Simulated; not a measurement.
# C2NSFH6, r2SCAN: a self-consistent calculation at fixed positions

Program: an electronic-structure code (development build), plane waves with its own PAW datasets. The system is an isolated atom, molecule or cluster in a periodic box.

## Input

Lengths are in Å, energies in eV and positions fractional. Keys for the starting density, mixing and convergence are left out.

```yaml
crystal:
  lattice:
    - [11.589791, 0.0, 0.0]
    - [0.0, 11.096831, 0.0]
    - [0.0, 0.0, 10.535445]
  atoms:
    - { symbol: C, position: [0.398001587, 0.574328099, 0.525920205] }
    - { symbol: C, position: [0.445308962, 0.475593089, 0.446437768] }
    - { symbol: "N", position: [0.468356986, 0.362915881, 0.530487276] }
    - { symbol: S, position: [0.586690656, 0.386642667, 0.620178643] }
    - { symbol: F, position: [0.488399097, 0.639393726, 0.561836611] }
    - { symbol: H, position: [0.345268255, 0.623573626, 0.467972033] }
    - { symbol: H, position: [0.348862568, 0.546840081, 0.604451375] }
    - { symbol: H, position: [0.525944222, 0.495633599, 0.400517736] }
    - { symbol: H, position: [0.381657353, 0.444459281, 0.379821357] }
    - { symbol: H, position: [0.394091489, 0.360606274, 0.59020021] }
    - { symbol: H, position: [0.654731745, 0.441298897, 0.529238347] }
kpoints:
  mp_grid: { grid: [1, 1, 1], shift: [0.0, 0.0, 0.0] }
magnetization:
  spin_polarized: false
scf:
  occupations: { method: fermi_dirac, width: 0.0224 }
  lower_state_search: "off"
hamiltonian:
  pseudopotentials: { kind: paw }
  xc: r2scan
basis:
  ecutwfc: 500
```

## Result

- Free energy: -2698.0033 eV per cell, -245.2730 eV per atom (its zero depends on the PAW datasets)
- Energy extrapolated to zero smearing: -2698.0033 eV per cell
- Valence electrons: 32
- k-points at the start of the run: 1
- Spin: not polarised

Electrons near each atom are the smooth valence density's integral over a sphere (radii in Å: C 1.06, N 1.02, S 1.32, F 0.96, H 0.66). The spheres may overlap, only waves up to 11 Å⁻¹ are summed, and the values aren't ionic charges.

| Atom | Electrons |
|---|---|
| C 1 | 5.26 |
| C 2 | 4.70 |
| N 3 | 5.30 |
| S 4 | 5.83 |
| F 5 | 6.92 |
| H 6 | 0.99 |
| H 7 | 0.95 |
| H 8 | 0.90 |
| H 9 | 0.91 |
| H 10 | 0.89 |
| H 11 | 0.74 |

Long-wave Fourier components of the smooth valence density, as the integral over the cell of the density times exp(-iG·r), in electrons:

| h k l | d, Å | Re | Im |
|---|---|---|---|
| 1 0 0 | 11.590 | -27.4 | -3.79 |
| 0 1 0 | 11.097 | -23.8 | -1.47 |
| 0 0 1 | 10.535 | -27.4 | 6.68 |
| 1 1 0 | 8.015 | 22.9 | 4.34 |
| 1 -1 0 | 8.015 | 17.5 | 2.28 |
| 1 0 1 | 7.796 | 22.0 | -1.64 |
| 1 0 -1 | 7.796 | 25.2 | 9.69 |
| 0 1 1 | 7.640 | 21.2 | -3.59 |
| 0 1 -1 | 7.640 | 19.7 | 4.58 |
| 1 1 1 | 6.379 | -18.6 | 1.15 |
| 1 1 -1 | 6.379 | -20.4 | -8.48 |
| 1 -1 1 | 6.379 | -13.8 | -1.14 |
| 1 -1 -1 | 6.379 | -16.8 | -5.02 |
| 2 0 0 | 5.795 | 16.9 | 5.97 |

This state isn't known to be the ground state.
